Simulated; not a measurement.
# YAu2Si2, r2SCANh: a self-consistent calculation at fixed positions

Program: an electronic-structure code (development build), plane waves with its own PAW datasets. The cell is a known structure type with other elements put in, at an estimated volume. It was generated, and needn't be a real material.

## Input

Lengths are in Å, energies in eV and positions fractional. Keys for the starting density, mixing and convergence are left out.

```yaml
crystal:
  lattice:
    - [0.0, 4.294945, 0.0]
    - [4.294945, 0.0, 0.0]
    - [2.147472, 2.147472, -5.123739]
  atoms:
    - { symbol: "Y", position: [0.0, 0.0, 0.0] }
    - { symbol: Au, position: [0.75, 0.25, 0.5] }
    - { symbol: Au, position: [0.25, 0.75, 0.5] }
    - { symbol: Si, position: [0.375, 0.375, 0.25] }
    - { symbol: Si, position: [0.625, 0.625, 0.75] }
kpoints:
  mp_grid: { grid: [3, 3, 2], shift: [0, 0, 0] }
magnetization:
  spin_polarized: false
scf:
  occupations: { method: fermi_dirac, width: 0.12 }
hamiltonian:
  pseudopotentials: { kind: paw }
  xc: r2scanh
basis:
  ecutwfc: 500
```

## Result

The hybrid ran on the mesh above. Its free energy and density were then corrected to a 5×5×4 mesh, by adding the change that an r2SCAN run showed between the two meshes.

- Free energy: -31464.8659 eV per cell, -6292.9732 eV per atom (its zero depends on the PAW datasets)
- Valence electrons: 57
- k-points at the start of the run: 8
- Spin: not polarised

Electrons near each atom are the smooth valence density's integral over a sphere (radii in Å: Y 1.40, Au 1.40, Si 1.40). The spheres may overlap, only waves up to 11 Å⁻¹ are summed, and the values aren't ionic charges.

| Atom | Electrons |
|---|---|
| Y 1 | 8.70 |
| Au 2 | 18.15 |
| Au 3 | 18.15 |
| Si 4 | 3.56 |
| Si 5 | 3.56 |

Long-wave Fourier components of the smooth valence density, as its integral over the cell times exp(-iG·r), in electrons:

| h k l | d, Å | Re | Im |
|---|---|---|---|
| 0 0 1 | 5.124 | -23.7 | 0.00 |
| 0 1 0 | 3.961 | 4.04 | 0.00 |
| 0 1 1 | 3.961 | 4.04 | 0.00 |
| 1 0 0 | 3.961 | 4.04 | 0.00 |
| 1 0 1 | 3.961 | 4.04 | 0.00 |
| 1 -1 0 | 3.037 | -16.4 | 0.00 |
| 1 1 1 | 3.037 | -16.4 | 0.00 |
| 0 1 2 | 2.673 | 5.42 | 0.00 |
| 0 1 -1 | 2.673 | 5.42 | 0.00 |
| 1 0 2 | 2.673 | 5.42 | 0.00 |
| 1 0 -1 | 2.673 | 5.42 | 0.00 |
| 1 -1 1 | 2.612 | 24.8 | 0.00 |
| 1 -1 -1 | 2.612 | 24.8 | 0.00 |
| 1 1 0 | 2.612 | 24.8 | 0.00 |

This state isn't known to be the ground state.
